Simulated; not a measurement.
# Sn2S2Ni3, PBE with spin-orbit coupling: a self-consistent calculation at fixed positions

Program: an electronic-structure code (development build), plane waves with its own PAW datasets. The cell matches entry 1539799 of the Crystallography Open Database, at 1.041 times its volume per atom.

## Input

Lengths are in Å, energies in eV and positions fractional. Keys for the starting density, mixing and convergence are left out.

```yaml
crystal:
  lattice:
    - [2.76896351, 1.59866088, 4.45818327]
    - [-2.76896351, 1.59866088, 4.45818327]
    - [0.0, -3.19732175, 4.45818327]
  atoms:
    - { symbol: Sn, position: [0.5, 0.5, 0.5] }
    - { symbol: S, position: [0.2178, 0.2178, 0.2178] }
    - { symbol: S, position: [0.7822, 0.7822, 0.7822] }
    - { symbol: Ni, position: [0.5, 0.5, 0.0], spin: 2, spin_axis: [0.0, -0.58279, 0.81262] }
    - { symbol: Ni, position: [0.0, 0.5, 0.5], spin: 2, spin_axis: [0.0, -0.58279, 0.81262] }
    - { symbol: Ni, position: [0.5, 0.0, 0.5], spin: 2, spin_axis: [0.0, -0.58279, 0.81262] }
    - { symbol: Sn, position: [0.0, 0.0, 0.0] }
kpoints:
  mp_grid: { grid: [4, 4, 4], shift: [0.5, 0.5, 0.5] }
magnetization:
  noncollinear: true
  spin_orbit: true
scf:
  occupations: { method: fermi_dirac }
hamiltonian:
  pseudopotentials: { kind: paw_fr }
  xc: pbe
basis:
  ecutwfc: 420
```

## Result

- Free energy: -31379.6114 eV per cell, -4482.8016 eV per atom (its zero depends on the PAW datasets)
- Energy extrapolated to zero smearing: -31379.5496 eV per cell
- Valence electrons: 94
- k-points at the start of the run: 20
- Spin: spinor wavefunctions, with every site's spin moment under 0.01 μB

Electrons near each atom are the smooth valence density's integral over a sphere (radii in Å: Sn 1.40, S 1.32, Ni 1.38). The spheres may overlap, only waves up to 11 Å⁻¹ are summed, and the values aren't ionic charges.

| Atom | Electrons |
|---|---|
| Sn 1 | 12.15 |
| S 2 | 5.45 |
| S 3 | 5.45 |
| Ni 4 | 17.89 |
| Ni 5 | 17.89 |
| Ni 6 | 17.89 |
| Sn 7 | 12.16 |

Long-wave Fourier components of the smooth valence density, as its integral over the cell times exp(-iG·r), in electrons:

| h k l | d, Å | Re | Im |
|---|---|---|---|
| 0 1 0 | 4.514 | -14.1 | 0.00 |
| 1 0 0 | 4.514 | -14.1 | 0.00 |
| 0 0 1 | 4.514 | -14.1 | 0.00 |
| 1 1 1 | 4.458 | 42.4 | 0.00 |
| 0 1 1 | 3.897 | -2.21 | 0.00 |
| 1 0 1 | 3.897 | -2.21 | 0.00 |
| 1 1 0 | 3.897 | -2.21 | 0.00 |
| 1 -1 0 | 2.769 | 6.42 | 0.00 |
| 0 1 -1 | 2.769 | 6.42 | 0.00 |
| 1 0 -1 | 2.769 | 6.42 | 0.00 |
| 1 2 1 | 2.743 | 4.95 | 0.00 |
| 2 1 1 | 2.743 | 4.95 | 0.00 |
| 1 1 2 | 2.743 | 4.95 | 0.00 |
| 1 -1 1 | 2.360 | 36.1 | 0.00 |

This state isn't known to be the ground state.
